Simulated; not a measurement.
# F6Ti2, PBE: a self-consistent calculation at fixed positions

Program: an electronic-structure code (development build), plane waves with its own PAW datasets. The cell is a slab in vacuum. It was generated, and needn't be a real material.

## Input

Lengths are in Å, energies in eV and positions fractional. Keys for the starting density, mixing and convergence are left out.

```yaml
crystal:
  lattice:
    - [5.337968, 0.0, 0.0]
    - [2.554806, 4.590779, 0.0]
    - [0.0, 0.0, 17.298172]
  atoms:
    - { symbol: F, position: [0.517927, 0.955957, 0.158362] }
    - { symbol: F, position: [0.391471, 0.521283, 0.16535] }
    - { symbol: F, position: [0.934307, 0.412774, 0.161881] }
    - { symbol: F, position: [0.761921, 0.314336, 0.025953] }
    - { symbol: F, position: [0.840091, 0.747071, 0.035379] }
    - { symbol: F, position: [0.282565, 0.870414, 0.024235] }
    - { symbol: Ti, position: [0.305287, 0.284973, 0.23232] }
    - { symbol: Ti, position: [0.62576, 0.618481, 0.099555] }
kpoints:
  mp_grid: { grid: [4, 4, 1], shift: [0.0, 0.0, 0.0] }
magnetization:
  spin_polarized: false
scf:
  occupations: { method: fermi_dirac }
  lower_state_search: "off"
hamiltonian:
  pseudopotentials: { kind: paw }
  xc: pbe
basis:
  ecutwfc: 420
```

## Result

- Free energy: -9851.4811 eV per cell, -1231.4351 eV per atom (its zero depends on the PAW datasets)
- Energy extrapolated to zero smearing: -9851.2840 eV per cell
- Valence electrons: 66
- k-points at the start of the run: 10
- Spin: not polarised

Electrons near each atom are the smooth valence density's integral over a sphere (radii in Å: F 0.96, Ti 1.40). The spheres may overlap, only waves up to 11 Å⁻¹ are summed, and the values aren't ionic charges.

| Atom | Electrons |
|---|---|
| F 1 | 6.75 |
| F 2 | 6.75 |
| F 3 | 6.75 |
| F 4 | 6.60 |
| F 5 | 6.60 |
| F 6 | 6.55 |
| Ti 7 | 10.84 |
| Ti 8 | 11.99 |

Long-wave Fourier components of the smooth valence density, as the integral over the cell of the density times exp(-iG·r), in electrons:

| h k l | d, Å | Re | Im |
|---|---|---|---|
| 0 0 1 | 17.298 | 42.6 | -39.6 |
| 0 0 2 | 8.649 | 3.22 | -38.2 |
| 0 0 3 | 5.766 | -8.84 | -12.1 |
| 1 0 0 | 4.664 | -12.4 | 2.59 |
| 0 1 0 | 4.591 | -12.5 | 1.63 |
| 1 1 0 | 4.565 | -8.05 | -11.9 |
| 1 0 1 | 4.503 | -9.87 | 19.9 |
| 1 0 -1 | 4.503 | -1.65 | -1.53 |
| 0 1 1 | 4.437 | -11.1 | 19.0 |
| 0 1 -1 | 4.437 | -1.75 | -1.91 |
| 1 1 1 | 4.414 | -2.69 | -2.29 |
| 1 1 -1 | 4.414 | 4.04 | -23.8 |
| 0 0 4 | 4.324 | 3.73 | 1.35 |
| 1 0 2 | 4.105 | 11.4 | 24.9 |

This state isn't known to be the ground state.
